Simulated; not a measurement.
# RbSc3B, PBE: a self-consistent calculation at fixed positions

Program: an electronic-structure code (development build), plane waves with its own PAW datasets. The cell is a known structure type with other elements put in, then strained and with its atoms displaced. It was generated, and needn't be a real material.

## Input

Lengths are in Å, energies in eV and positions fractional. Keys for the starting density, mixing and convergence are left out.

```yaml
crystal:
  lattice:
    - [4.715999, -0.000655, -0.004231]
    - [-0.000655, 4.727748, 0.010838]
    - [-0.004231, 0.010838, 4.733296]
  atoms:
    - { symbol: Rb, position: [0.030348, 0.997231, 0.06327] }
    - { symbol: Sc, position: [0.008955, 0.432826, 0.521579] }
    - { symbol: Sc, position: [0.510492, 0.054572, 0.485184] }
    - { symbol: Sc, position: [0.521543, 0.506391, 0.015351] }
    - { symbol: B, position: [0.458738, 0.471478, 0.491209] }
kpoints:
  mp_grid: { grid: [4, 4, 4], shift: [0.0, 0.5, 0.0] }
magnetization:
  spin_polarized: false
scf:
  occupations: { method: fermi_dirac }
  lower_state_search: "off"
hamiltonian:
  pseudopotentials: { kind: paw }
  xc: pbe
basis:
  ecutwfc: 420
```

## Result

- Free energy: -9827.0259 eV per cell, -1965.4052 eV per atom (its zero depends on the PAW datasets)
- Energy extrapolated to zero smearing: -9826.9474 eV per cell
- Valence electrons: 45
- k-points at the start of the run: 32
- Spin: not polarised

Electrons near each atom are the smooth valence density's integral over a sphere (radii in Å: Rb 1.40, Sc 1.40, B 1.15). The spheres may overlap, only waves up to 11 Å⁻¹ are summed, and the values aren't ionic charges.

| Atom | Electrons |
|---|---|
| Rb 1 | 7.63 |
| Sc 2 | 9.73 |
| Sc 3 | 9.86 |
| Sc 4 | 9.61 |
| B 5 | 3.01 |

Long-wave Fourier components of the smooth valence density, as its integral over the cell times exp(-iG·r), in electrons:

| h k l | d, Å | Re | Im |
|---|---|---|---|
| 0 0 1 | 4.733 | -5.04 | -3.03 |
| 0 1 0 | 4.728 | -4.28 | -6.42 |
| 1 0 0 | 4.716 | -4.55 | -0.61 |
| 0 1 1 | 3.353 | -0.84 | 3.41 |
| 1 0 -1 | 3.344 | -0.59 | -0.05 |
| 1 -1 0 | 3.339 | 0.41 | -0.27 |
| 1 1 0 | 3.338 | 0.24 | -0.81 |
| 1 0 1 | 3.338 | -0.96 | 1.13 |
| 0 1 -1 | 3.337 | -1.21 | 8.23 |
| 1 -1 -1 | 2.734 | 19.2 | -0.23 |
| 1 1 1 | 2.731 | 18.6 | -4.61 |
| 1 1 -1 | 2.726 | 18.3 | -0.17 |
| 1 -1 1 | 2.723 | 17.4 | -4.49 |
| 0 0 2 | 2.367 | 17.7 | -3.29 |

This state isn't known to be the ground state.
